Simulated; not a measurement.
# B4Ru2Be, PBE: a self-consistent calculation at fixed positions

Program: an electronic-structure code (development build), plane waves with its own PAW datasets. The cell is a crystal's, with a point defect. It was generated, and needn't be a real material.

## Input

Lengths are in Å, energies in eV and positions fractional. Keys for the starting density, mixing and convergence are left out.

```yaml
crystal:
  lattice:
    - [4.817112, -0.027839, -0.103959]
    - [-0.017171, 2.952377, 0.062149]
    - [-0.09053, 0.087746, 4.375293]
  atoms:
    - { symbol: B, position: [0.069332, 0.220884, 0.615231] }
    - { symbol: B, position: [0.434555, 0.240528, 0.644653] }
    - { symbol: B, position: [0.558754, 0.759567, 0.33592] }
    - { symbol: B, position: [0.954256, 0.76406, 0.382289] }
    - { symbol: Ru, position: [0.251744, 0.229669, 0.150621] }
    - { symbol: Ru, position: [0.758178, 0.756837, 0.876117] }
    - { symbol: Be, position: [0.727867, 0.238026, 0.321025] }
kpoints:
  mp_grid: { grid: [4, 6, 4], shift: [0.5, 0.5, 0.5] }
magnetization:
  spin_polarized: false
scf:
  occupations: { method: fermi_dirac }
hamiltonian:
  pseudopotentials: { kind: paw }
  xc: pbe
basis:
  ecutwfc: 420
```

## Result

- Free energy: -12472.6781 eV per cell, -1781.8112 eV per atom (its zero depends on the PAW datasets)
- Energy extrapolated to zero smearing: -12472.6089 eV per cell
- Valence electrons: 46
- k-points at the start of the run: 48
- Spin: not polarised

Electrons near each atom are the smooth valence density's integral over a sphere (radii in Å: B 1.15, Ru 1.40, Be 1.31). The spheres may overlap, only waves up to 11 Å⁻¹ are summed, and the values aren't ionic charges.

| Atom | Electrons |
|---|---|
| B 1 | 3.17 |
| B 2 | 2.96 |
| B 3 | 3.39 |
| B 4 | 3.33 |
| Ru 5 | 15.45 |
| Ru 6 | 15.34 |
| Be 7 | 3.77 |

Long-wave Fourier components of the smooth valence density, as its integral over the cell times exp(-iG·r), in electrons:

| h k l | d, Å | Re | Im |
|---|---|---|---|
| 1 0 0 | 4.814 | 0.37 | 0.87 |
| 0 0 1 | 4.370 | 10.2 | -2.61 |
| 1 0 -1 | 3.305 | 13.1 | 0.60 |
| 1 0 1 | 3.170 | -13.2 | 1.88 |
| 0 1 0 | 2.950 | 2.26 | -0.48 |
| 1 -1 0 | 2.527 | 17.2 | -1.28 |
| 1 1 0 | 2.504 | -16.7 | -0.09 |
| 0 1 1 | 2.493 | -8.87 | 0.75 |
| 2 0 0 | 2.407 | -12.9 | 0.64 |
| 0 1 -1 | 2.400 | 9.59 | 1.83 |
| 1 -1 -1 | 2.244 | 8.58 | -0.09 |
| 0 0 2 | 2.185 | -2.66 | 0.62 |
| 1 1 1 | 2.185 | -9.14 | 0.47 |
| 1 1 -1 | 2.161 | -6.77 | -0.62 |

This state isn't known to be the ground state.
